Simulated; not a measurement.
# Al4Sr, a composed functional: a self-consistent calculation at fixed positions

Program: an electronic-structure code (development build), plane waves with its own PAW datasets. The cell matches entry 3000256 of the Crystallography Open Database, at 0.978 times its volume per atom.

## Input

Lengths are in Å, energies in eV and positions fractional. Keys for the starting density, mixing and convergence are left out.

```yaml
crystal:
  lattice:
    - [-2.22776618, 2.22776618, 5.56132637]
    - [2.22776618, -2.22776618, 5.56132637]
    - [2.22776618, 2.22776618, -5.56132637]
  atoms:
    - { symbol: Al, position: [0.75, 0.25, 0.5] }
    - { symbol: Al, position: [0.25, 0.75, 0.5] }
    - { symbol: Al, position: [0.39572, 0.39572, 0.0] }
    - { symbol: Al, position: [0.60428, 0.60428, 0.0] }
    - { symbol: Sr, position: [0.0, 0.0, 0.0] }
kpoints:
  mp_grid: { grid: [4, 4, 6], shift: [0.0, 0.0, 0.0] }
magnetization:
  spin_polarized: false
scf:
  occupations: { method: tetrahedron }
  lower_state_search: "off"
hamiltonian:
  pseudopotentials: { kind: paw }
  xc: { exchange: { rpw86: 0.45, b88: 0.55 }, correlation: pbe }
basis:
  ecutwfc: 420
```

## Result

- Free energy: -5744.0146 eV per cell, -1148.8029 eV per atom (its zero depends on the PAW datasets)
- Valence electrons: 22
- k-points at the start of the run: 34
- Spin: not polarised

Electrons near each atom are the smooth valence density's integral over a sphere (radii in Å: Al 1.40, Sr 1.40). The spheres may overlap, only waves up to 11 Å⁻¹ are summed, and the values aren't ionic charges.

| Atom | Electrons |
|---|---|
| Al 1 | 1.98 |
| Al 2 | 1.98 |
| Al 3 | 2.23 |
| Al 4 | 2.23 |
| Sr 5 | 8.08 |

Long-wave Fourier components of the smooth valence density, as its integral over the cell times exp(-iG·r), in electrons:

| h k l | d, Å | Re | Im |
|---|---|---|---|
| 1 1 -1 | 5.561 | 4.81 | 0.00 |
| 0 1 0 | 4.136 | 4.19 | 0.00 |
| 0 1 -1 | 4.136 | 4.19 | 0.00 |
| 1 0 0 | 4.136 | 4.19 | 0.00 |
| 1 0 -1 | 4.136 | 4.19 | 0.00 |
| 0 0 1 | 3.151 | 4.86 | 0.00 |
| 1 -1 0 | 3.151 | 4.85 | 0.00 |
| 1 2 -2 | 2.850 | 4.66 | 0.00 |
| 1 2 -1 | 2.850 | 4.66 | 0.00 |
| 2 1 -2 | 2.850 | 4.66 | 0.00 |
| 2 1 -1 | 2.850 | 4.66 | 0.00 |
| 2 2 -2 | 2.781 | 4.16 | 0.00 |
| 0 2 -1 | 2.741 | 4.88 | 0.00 |
| 1 1 0 | 2.741 | 4.88 | 0.00 |

This state isn't known to be the ground state.
